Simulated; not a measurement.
# CsSbF6, PBE with spin-orbit coupling: a self-consistent calculation at fixed positions

Program: an electronic-structure code (development build), plane waves with its own PAW datasets. The cell matches entry 1529843 of the Crystallography Open Database, at 1.030 times its volume per atom.

## Input

Lengths are in Å, energies in eV and positions fractional. Keys for the starting density, mixing and convergence are left out.

```yaml
crystal:
  lattice:
    - [3.99145012, 2.30446655, 2.78115801]
    - [-3.99145012, 2.30446655, 2.78115801]
    - [0.0, -4.6089331, 2.78115801]
  atoms:
    - { symbol: Cs, position: [0.5, 0.5, 0.5] }
    - { symbol: Sb, position: [0.0, 0.0, 0.0] }
    - { symbol: F, position: [0.1993, 0.2839, 0.9179] }
    - { symbol: F, position: [0.9179, 0.1993, 0.2839] }
    - { symbol: F, position: [0.2839, 0.9179, 0.1993] }
    - { symbol: F, position: [0.8007, 0.7161, 0.0821] }
    - { symbol: F, position: [0.0821, 0.8007, 0.7161] }
    - { symbol: F, position: [0.7161, 0.0821, 0.8007] }
kpoints:
  mp_grid: { grid: [4, 4, 4], shift: [0.0, 0.0, 0.0] }
magnetization:
  noncollinear: true
  spin_orbit: true
scf:
  occupations: { method: fermi_dirac }
hamiltonian:
  pseudopotentials: { kind: paw_fr }
  xc: pbe
basis:
  ecutwfc: 420
```

## Result

- Free energy: -17015.9013 eV per cell, -2126.9877 eV per atom (its zero depends on the PAW datasets)
- Energy extrapolated to zero smearing: -17015.9013 eV per cell
- Valence electrons: 66
- k-points at the start of the run: 14
- Spin: spinor wavefunctions, with every site's spin moment under 0.01 μB

Electrons near each atom are the smooth valence density's integral over a sphere (radii in Å: Cs 1.40, Sb 1.40, F 0.96). The spheres may overlap, only waves up to 11 Å⁻¹ are summed, and the values aren't ionic charges.

| Atom | Electrons |
|---|---|
| Cs 1 | 6.68 |
| Sb 2 | 14.39 |
| F 3 | 6.74 |
| F 4 | 6.74 |
| F 5 | 6.74 |
| F 6 | 6.74 |
| F 7 | 6.74 |
| F 8 | 6.74 |

Long-wave Fourier components of the smooth valence density, as the integral over the cell of the density times exp(-iG·r), in electrons:

| h k l | d, Å | Re | Im |
|---|---|---|---|
| 0 0 1 | 5.323 | 18.5 | 0.00 |
| 0 1 0 | 5.323 | 18.5 | 0.00 |
| 1 0 0 | 5.323 | 18.5 | 0.00 |
| 1 0 -1 | 3.991 | 15.0 | 0.00 |
| 0 1 -1 | 3.991 | 15.0 | 0.00 |
| 1 -1 0 | 3.991 | 15.0 | 0.00 |
| 1 0 1 | 3.572 | 14.3 | 0.00 |
| 0 1 1 | 3.572 | 14.3 | 0.00 |
| 1 1 0 | 3.572 | 14.3 | 0.00 |
| 1 -1 1 | 3.193 | 12.2 | 0.00 |
| 1 -1 -1 | 3.193 | 12.2 | 0.00 |
| 1 1 -1 | 3.193 | 12.2 | 0.00 |
| 1 1 1 | 2.781 | -20.0 | 0.00 |
| 0 0 2 | 2.662 | -2.10 | 0.00 |

This state isn't known to be the ground state.
